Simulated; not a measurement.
# VPt, PBE: a self-consistent calculation at fixed positions

Program: an electronic-structure code (development build), plane waves with its own PAW datasets. The cell is a known structure type with other elements put in, then strained and with its atoms displaced. It was generated, and needn't be a real material.

## Input

Lengths are in Å, energies in eV and positions fractional. Keys for the starting density, mixing and convergence are left out.

```yaml
crystal:
  lattice:
    - [3.061947, -0.005303, -0.066559]
    - [-0.005303, 3.078694, -0.01601]
    - [-0.066559, -0.01601, 3.087002]
  atoms:
    - { symbol: V, position: [0.494897, 0.499047, 0.510231] }
    - { symbol: Pt, position: [0.011845, 0.018304, 0.997353] }
kpoints:
  mp_grid: { grid: [6, 6, 6], shift: [0.5, 0.0, 0.0] }
magnetization:
  spin_polarized: false
scf:
  occupations: { method: fermi_dirac }
  lower_state_search: "off"
hamiltonian:
  pseudopotentials: { kind: paw }
  xc: pbe
basis:
  ecutwfc: 420
```

## Result

- Free energy: -15435.8291 eV per cell, -7717.9146 eV per atom (its zero depends on the PAW datasets)
- Energy extrapolated to zero smearing: -15435.7584 eV per cell
- Valence electrons: 31
- k-points at the start of the run: 108
- Spin: not polarised

Electrons near each atom are the smooth valence density's integral over a sphere (radii in Å: V 1.40, Pt 1.40). The spheres may overlap, only waves up to 11 Å⁻¹ are summed, and the values aren't ionic charges.

| Atom | Electrons |
|---|---|
| V 1 | 12.35 |
| Pt 2 | 17.19 |

Long-wave Fourier components of the smooth valence density, as its integral over the cell times exp(-iG·r), in electrons:

| h k l | d, Å | Re | Im |
|---|---|---|---|
| 0 0 1 | 3.085 | 2.66 | 0.74 |
| 0 1 0 | 3.079 | 2.56 | -1.35 |
| 1 0 0 | 3.060 | 2.59 | -1.11 |
| 1 0 -1 | 2.221 | 13.8 | -0.07 |
| 0 1 -1 | 2.191 | 13.6 | -0.53 |
| 1 -1 0 | 2.174 | 13.5 | 0.46 |
| 0 1 1 | 2.168 | 13.4 | -1.07 |
| 1 1 0 | 2.166 | 13.3 | -1.13 |
| 1 0 1 | 2.127 | 13.1 | -0.60 |
| 1 1 -1 | 1.805 | 0.10 | -1.57 |
| 1 -1 -1 | 1.797 | 0.18 | -0.32 |
| 1 -1 1 | 1.758 | 0.06 | 0.46 |
| 1 1 1 | 1.742 | -0.04 | -0.69 |
| 0 0 2 | 1.542 | 7.49 | -0.38 |

This state isn't known to be the ground state.
